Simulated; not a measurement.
# SeBe, PBE: a self-consistent calculation at fixed positions

Program: an electronic-structure code (development build), plane waves with its own PAW datasets. The cell is a crystal's, with a point defect. It was generated, and needn't be a real material.

## Input

Lengths are in Å, energies in eV and positions fractional. Keys for the starting density, mixing and convergence are left out.

```yaml
crystal:
  lattice:
    - [0.000529, 2.397544, 2.446244]
    - [2.491223, -0.071877, 2.518651]
    - [2.437334, 2.416062, -0.017988]
  atoms:
    - { symbol: Se, position: [0.024834, 0.038135, 0.952471] }
    - { symbol: Be, position: [0.243508, 0.203275, 0.270465] }
kpoints:
  mp_grid: { grid: [6, 6, 6], shift: [0.5, 0.0, 0.5] }
magnetization:
  spin_polarized: false
scf:
  occupations: { method: cold, width: 0.2519 }
  lower_state_search: "off"
hamiltonian:
  pseudopotentials: { kind: paw }
  xc: pbe
basis:
  ecutwfc: 420
```

## Result

- Free energy: -5562.7214 eV per cell, -2781.3607 eV per atom (its zero depends on the PAW datasets)
- Energy extrapolated to zero smearing: -5562.7214 eV per cell
- Valence electrons: 18
- k-points at the start of the run: 108
- Spin: not polarised

Electrons near each atom are the smooth valence density's integral over a sphere (radii in Å: Se 1.40, Be 1.31). The spheres may overlap, only waves up to 11 Å⁻¹ are summed, and the values aren't ionic charges.

| Atom | Electrons |
|---|---|
| Se 1 | 15.48 |
| Be 2 | 2.74 |

Long-wave Fourier components of the smooth valence density, as its integral over the cell times exp(-iG·r), in electrons:

| h k l | d, Å | Re | Im |
|---|---|---|---|
| 0 1 0 | 2.924 | 10.6 | -3.10 |
| 0 0 1 | 2.840 | 10.0 | 2.60 |
| 1 0 0 | 2.812 | 10.4 | -2.14 |
| 1 1 1 | 2.812 | 10.3 | -0.53 |
| 1 1 0 | 2.490 | 8.50 | -3.82 |
| 0 1 1 | 2.463 | 9.14 | 0.49 |
| 1 0 1 | 2.441 | 9.00 | 1.38 |
| 0 1 -1 | 1.776 | 5.88 | -3.47 |
| 1 2 1 | 1.770 | 6.45 | -2.22 |
| 1 -1 0 | 1.752 | 6.79 | 0.54 |
| 1 0 -1 | 1.733 | 5.92 | -2.91 |
| 1 1 2 | 1.716 | 6.31 | 1.30 |
| 2 1 1 | 1.712 | 6.31 | -1.64 |
| 1 2 0 | 1.525 | 4.52 | -3.49 |

This state isn't known to be the ground state.
